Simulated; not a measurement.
# CoF3Cl, PBE: a self-consistent calculation at fixed positions

Program: an electronic-structure code (development build), plane waves with its own PAW datasets. The system is an isolated atom, molecule or cluster in a periodic box.

## Input

Lengths are in Å, energies in eV and positions fractional. Keys for the starting density, mixing and convergence are left out.

```yaml
crystal:
  lattice:
    - [11.001466, 0.0, 0.0]
    - [0.0, 10.790559, 0.0]
    - [0.0, 0.0, 10.889288]
  atoms:
    - { symbol: Co, position: [0.506024583, 0.514087163, 0.491085544] }
    - { symbol: F, position: [0.539505071, 0.626320931, 0.370291081] }
    - { symbol: F, position: [0.532456255, 0.373679069, 0.427370779] }
    - { symbol: F, position: [0.366515355, 0.565017699, 0.533499114] }
    - { symbol: Cl, position: [0.633484645, 0.549171805, 0.629708919] }
kpoints:
  mp_grid: { grid: [1, 1, 1], shift: [0.0, 0.0, 0.0] }
magnetization:
  spin_polarized: false
scf:
  occupations: { method: fermi_dirac }
  lower_state_search: "off"
hamiltonian:
  pseudopotentials: { kind: paw }
  xc: pbe
basis:
  ecutwfc: 420
```

## Result

- Free energy: -8627.3822 eV per cell, -1725.4764 eV per atom (its zero depends on the PAW datasets)
- Energy extrapolated to zero smearing: -8627.2592 eV per cell
- Valence electrons: 45
- k-points at the start of the run: 1
- Spin: not polarised

Electrons near each atom are the smooth valence density's integral over a sphere (radii in Å: Co 1.39, F 0.96, Cl 1.28). The spheres may overlap, only waves up to 11 Å⁻¹ are summed, and the values aren't ionic charges.

| Atom | Electrons |
|---|---|
| Co 1 | 18.08 |
| F 2 | 6.57 |
| F 3 | 6.65 |
| F 4 | 6.65 |
| Cl 5 | 6.13 |

Long-wave Fourier components of the smooth valence density, as its integral over the cell times exp(-iG·r), in electrons:

| h k l | d, Å | Re | Im |
|---|---|---|---|
| 1 0 0 | 11.002 | -38.8 | 3.50 |
| 0 0 1 | 10.889 | -38.5 | -2.81 |
| 0 1 0 | 10.791 | -38.5 | 6.25 |
| 1 0 1 | 7.739 | 33.1 | 3.38 |
| 1 0 -1 | 7.739 | 34.0 | -5.90 |
| 1 1 0 | 7.704 | 33.5 | -7.00 |
| 1 -1 0 | 7.704 | 32.7 | 1.93 |
| 0 1 1 | 7.665 | 32.9 | -3.52 |
| 0 1 -1 | 7.665 | 33.8 | -5.18 |
| 1 1 1 | 6.289 | -29.4 | 0.93 |
| 1 1 -1 | 6.289 | -30.7 | 6.27 |
| 1 -1 1 | 6.289 | -27.0 | -4.70 |
| 1 -1 -1 | 6.289 | -28.9 | 0.20 |
| 2 0 0 | 5.501 | 25.4 | -6.03 |

This state isn't known to be the ground state.
